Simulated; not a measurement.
# Sb3CdHf2, a composed functional: a self-consistent calculation at fixed positions

Program: an electronic-structure code (development build), plane waves with its own PAW datasets. The cell is a known structure type with other elements put in, at an estimated volume. It was generated, and needn't be a real material.

## Input

Lengths are in Å, energies in eV and positions fractional. Keys for the starting density, mixing and convergence are left out.

```yaml
crystal:
  lattice:
    - [4.074055, 0.0, 0.0]
    - [0.0, 4.074055, 0.0]
    - [0.0, 0.0, 8.928824]
  atoms:
    - { symbol: Sb, position: [0.5, 0.5, 0.0] }
    - { symbol: Cd, position: [0.0, 0.0, 0.0] }
    - { symbol: Hf, position: [0.0, 0.5, 0.734] }
    - { symbol: Hf, position: [0.5, 0.0, 0.266] }
    - { symbol: Sb, position: [0.0, 0.5, 0.382] }
    - { symbol: Sb, position: [0.5, 0.0, 0.618] }
kpoints:
  mp_grid: { grid: [3, 3, 1], shift: [0, 0, 0] }
magnetization:
  spin_polarized: false
scf:
  occupations: { method: fermi_dirac }
hamiltonian:
  pseudopotentials: { kind: paw }
  xc:
    exchange: hjs_pbesol
    correlation: pbesol
    exx: { coeff: 0.19, omega: 0.177 }
basis:
  ecutwfc: 420
```

## Result

The hybrid ran on the mesh above. Its free energy and density were then corrected to a 5×5×2 mesh, by adding the change that a PBEsol run showed between the two meshes.

- Free energy: -58729.6498 eV per cell, -9788.2750 eV per atom (its zero depends on the PAW datasets)
- Valence electrons: 117
- k-points at the start of the run: 3
- Spin: not polarised

Electrons near each atom are the smooth valence density's integral over a sphere (radii in Å: Sb 1.40, Cd 1.40, Hf 1.40). The spheres may overlap, only waves up to 11 Å⁻¹ are summed, and the values aren't ionic charges.

| Atom | Electrons |
|---|---|
| Sb 1 | 13.23 |
| Cd 2 | 18.90 |
| Hf 3 | 23.75 |
| Hf 4 | 23.75 |
| Sb 5 | 13.14 |
| Sb 6 | 13.14 |

Long-wave Fourier components of the smooth valence density, as its integral over the cell times exp(-iG·r), in electrons:

| h k l | d, Å | Re | Im |
|---|---|---|---|
| 0 0 1 | 8.929 | 7.39 | 0.00 |
| 0 0 2 | 4.464 | -11.5 | 0.00 |
| 0 1 0 | 4.074 | 4.89 | 0.00 |
| 1 0 0 | 4.074 | 4.89 | 0.00 |
| 0 1 1 | 3.707 | 4.82 | -24.8 |
| 0 1 -1 | 3.707 | 4.82 | 24.8 |
| 1 0 1 | 3.707 | 4.82 | 24.8 |
| 1 0 -1 | 3.707 | 4.82 | -24.8 |
| 0 1 2 | 3.009 | 4.56 | -10.8 |
| 0 1 -2 | 3.009 | 4.56 | 10.8 |
| 1 0 2 | 3.009 | 4.56 | 10.8 |
| 1 0 -2 | 3.009 | 4.56 | -10.8 |
| 0 0 3 | 2.976 | 43.1 | 0.00 |
| 1 1 0 | 2.881 | -29.0 | 0.00 |

This state isn't known to be the ground state.
